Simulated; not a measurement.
# Ru4Ge4Lu4, BLYP: a self-consistent calculation at fixed positions

Program: an electronic-structure code (development build), plane waves with its own PAW datasets. The cell is disordered. It was generated, and needn't be a real material.

## Input

Lengths are in Å, energies in eV and positions fractional. Keys for the starting density, mixing and convergence are left out.

```yaml
crystal:
  lattice:
    - [6.981711, -0.512097, 0.623992]
    - [0.329641, 4.626756, -0.596392]
    - [-0.264659, 1.399751, 6.882225]
  atoms:
    - { symbol: Ru, position: [0.911562, 0.326725, 0.156343] }
    - { symbol: Ru, position: [0.871409, 0.928757, 0.921441] }
    - { symbol: Ru, position: [0.472121, 0.263843, 0.289185] }
    - { symbol: Ru, position: [0.192977, 0.849185, 0.061566] }
    - { symbol: Ge, position: [0.818038, 0.68784, 0.47343] }
    - { symbol: Ge, position: [0.071509, 0.739644, 0.672116] }
    - { symbol: Ge, position: [0.240468, 0.766165, 0.38273] }
    - { symbol: Ge, position: [0.746561, 0.172955, 0.487019] }
    - { symbol: Lu, position: [0.702775, 0.432351, 0.815252] }
    - { symbol: Lu, position: [0.274918, 0.370419, 0.883394] }
    - { symbol: Lu, position: [0.116452, 0.256361, 0.496443] }
    - { symbol: Lu, position: [0.449404, 0.904602, 0.662203] }
kpoints:
  mp_grid: { grid: [3, 4, 3], shift: [0.5, 0.0, 0.5] }
magnetization:
  spin_polarized: false
scf:
  occupations: { method: fermi_dirac, width: 0.0229 }
  lower_state_search: "off"
hamiltonian:
  pseudopotentials: { kind: paw }
  xc: blyp
basis:
  ecutwfc: 420
```

## Result

- Free energy: -99806.9114 eV per cell, -8317.2426 eV per atom (its zero depends on the PAW datasets)
- Energy extrapolated to zero smearing: -99806.8997 eV per cell
- Valence electrons: 220
- k-points at the start of the run: 19
- Spin: not polarised

Electrons near each atom are the smooth valence density's integral over a sphere (radii in Å: Ru 1.40, Ge 1.40, Lu 1.40). The spheres may overlap, only waves up to 11 Å⁻¹ are summed, and the values aren't ionic charges.

| Atom | Electrons |
|---|---|
| Ru 1 | 15.00 |
| Ru 2 | 15.20 |
| Ru 3 | 14.91 |
| Ru 4 | 15.24 |
| Ge 5 | 13.34 |
| Ge 6 | 13.78 |
| Ge 7 | 13.56 |
| Ge 8 | 13.58 |
| Lu 9 | 23.27 |
| Lu 10 | 23.25 |
| Lu 11 | 23.47 |
| Lu 12 | 23.27 |

Long-wave Fourier components of the smooth valence density, as its integral over the cell times exp(-iG·r), in electrons:

| h k l | d, Å | Re | Im |
|---|---|---|---|
| 1 0 0 | 7.023 | 15.6 | -15.1 |
| 0 0 1 | 7.007 | -19.2 | 30.3 |
| 1 0 1 | 5.052 | -4.28 | -11.2 |
| 1 0 -1 | 4.873 | 6.70 | 11.6 |
| 0 1 0 | 4.665 | -3.47 | -17.2 |
| 0 1 1 | 4.015 | -26.9 | -7.86 |
| 1 -1 0 | 3.914 | -14.1 | -13.3 |
| 1 1 0 | 3.858 | 3.87 | -5.25 |
| 0 1 -1 | 3.763 | -0.34 | 1.65 |
| 2 0 0 | 3.511 | -31.3 | 3.10 |
| 0 0 2 | 3.503 | 15.0 | 19.7 |
| 1 1 1 | 3.496 | 22.7 | 4.28 |
| 1 -1 -1 | 3.475 | 16.7 | -14.2 |
| 1 -1 1 | 3.362 | 18.6 | -0.86 |

This state isn't known to be the ground state.
